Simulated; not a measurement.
# CaH2, RPBE: a self-consistent calculation at fixed positions

Program: an electronic-structure code (development build), plane waves with its own PAW datasets. The cell is a known structure type with other elements put in, then strained and with its atoms displaced. It was generated, and needn't be a real material.

## Input

Lengths are in Å, energies in eV and positions fractional. Keys for the starting density, mixing and convergence are left out.

```yaml
crystal:
  lattice:
    - [0.007611, 2.615302, 2.604385]
    - [2.613243, 0.006916, 2.60508]
    - [2.616123, 2.618877, 0.004037]
  atoms:
    - { symbol: Ca, position: [0.015764, 0.997276, 0.018903] }
    - { symbol: H, position: [0.291839, 0.217712, 0.26964] }
    - { symbol: H, position: [0.727375, 0.765421, 0.718515] }
kpoints:
  mp_grid: { grid: [6, 6, 6], shift: [0.5, 0.5, 0.5] }
magnetization:
  spin_polarized: false
scf:
  occupations: { method: fermi_dirac, width: 0.1063 }
  lower_state_search: "off"
hamiltonian:
  pseudopotentials: { kind: paw }
  xc: rpbe
basis:
  ecutwfc: 420
```

## Result

- Free energy: -1854.4287 eV per cell, -618.1429 eV per atom (its zero depends on the PAW datasets)
- Energy extrapolated to zero smearing: -1854.4282 eV per cell
- Valence electrons: 12
- k-points at the start of the run: 108
- Spin: not polarised

Electrons near each atom are the smooth valence density's integral over a sphere (radii in Å: Ca 1.40, H 0.66). The spheres may overlap, only waves up to 11 Å⁻¹ are summed, and the values aren't ionic charges.

| Atom | Electrons |
|---|---|
| Ca 1 | 8.54 |
| H 2 | 0.70 |
| H 3 | 0.70 |

Long-wave Fourier components of the smooth valence density, as the integral over the cell of the density times exp(-iG·r), in electrons:

| h k l | d, Å | Re | Im |
|---|---|---|---|
| 1 1 1 | 3.020 | 5.97 | -1.12 |
| 0 0 1 | 3.014 | 5.40 | -0.67 |
| 0 1 0 | 3.009 | 5.96 | 0.11 |
| 1 0 0 | 3.008 | 5.34 | -0.54 |
| 1 0 1 | 2.614 | 3.43 | -1.05 |
| 0 1 1 | 2.611 | 3.44 | -0.65 |
| 1 1 0 | 2.603 | 3.44 | -0.40 |
| 1 1 2 | 1.851 | 3.87 | -0.94 |
| 2 1 1 | 1.845 | 3.86 | -0.96 |
| 1 2 1 | 1.845 | 4.01 | -0.51 |
| 1 -1 0 | 1.843 | 3.98 | -0.46 |
| 0 1 -1 | 1.843 | 3.99 | 0.44 |
| 1 0 -1 | 1.842 | 4.04 | -0.03 |
| 2 1 2 | 1.578 | 1.75 | -0.92 |

This state isn't known to be the ground state.
